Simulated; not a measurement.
# Dy2S2, PBE: a self-consistent calculation at fixed positions

Program: an electronic-structure code (development build), plane waves with its own PAW datasets. The cell is disordered. It was generated, and needn't be a real material.

## Input

Lengths are in Å, energies in eV and positions fractional. Keys for the starting density, mixing and convergence are left out.

```yaml
crystal:
  lattice:
    - [4.289614, -0.478472, -0.40374]
    - [0.705943, 4.434832, -0.005381]
    - [0.552682, 0.038311, 4.527038]
  atoms:
    - { symbol: Dy, position: [0.187378, 0.405795, 0.829639] }
    - { symbol: Dy, position: [0.700378, 0.924256, 0.627285] }
    - { symbol: S, position: [0.673149, 0.576085, 0.147644] }
    - { symbol: S, position: [0.214607, 0.753973, 0.309277] }
kpoints:
  mp_grid: { grid: [4, 4, 4], shift: [0.0, 0.5, 0.5] }
magnetization:
  spin_polarized: false
scf:
  occupations: { method: fermi_dirac }
  lower_state_search: "off"
hamiltonian:
  pseudopotentials: { kind: paw }
  xc: pbe
basis:
  ecutwfc: 420
```

## Result

- Free energy: -23010.5339 eV per cell, -5752.6335 eV per atom (its zero depends on the PAW datasets)
- Energy extrapolated to zero smearing: -23009.8528 eV per cell
- Valence electrons: 52
- k-points at the start of the run: 32
- Spin: not polarised

Electrons near each atom are the smooth valence density's integral over a sphere (radii in Å: Dy 1.40, S 1.32). The spheres may overlap, only waves up to 11 Å⁻¹ are summed, and the values aren't ionic charges.

| Atom | Electrons |
|---|---|
| Dy 1 | 18.09 |
| Dy 2 | 18.09 |
| S 3 | 5.54 |
| S 4 | 5.54 |

Long-wave Fourier components of the smooth valence density, as its integral over the cell times exp(-iG·r), in electrons:

| h k l | d, Å | Re | Im |
|---|---|---|---|
| 0 0 1 | 4.558 | -2.46 | 18.1 |
| 0 1 0 | 4.484 | -2.76 | 4.66 |
| 1 0 0 | 4.329 | 0.22 | 0.08 |
| 0 1 1 | 3.237 | -9.35 | -7.40 |
| 1 1 0 | 3.189 | -17.6 | 14.3 |
| 1 0 1 | 3.179 | 5.34 | -10.1 |
| 0 1 -1 | 3.157 | -20.9 | -8.78 |
| 1 0 -1 | 3.100 | 3.04 | -13.8 |
| 1 -1 0 | 3.045 | 4.20 | 22.9 |
| 1 1 1 | 2.659 | -12.4 | -20.3 |
| 1 1 -1 | 2.569 | 12.7 | 11.9 |
| 1 -1 1 | 2.533 | -17.4 | 0.80 |
| 1 -1 -1 | 2.531 | 20.1 | -6.59 |
| 0 0 2 | 2.279 | -7.08 | -1.96 |

This state isn't known to be the ground state.
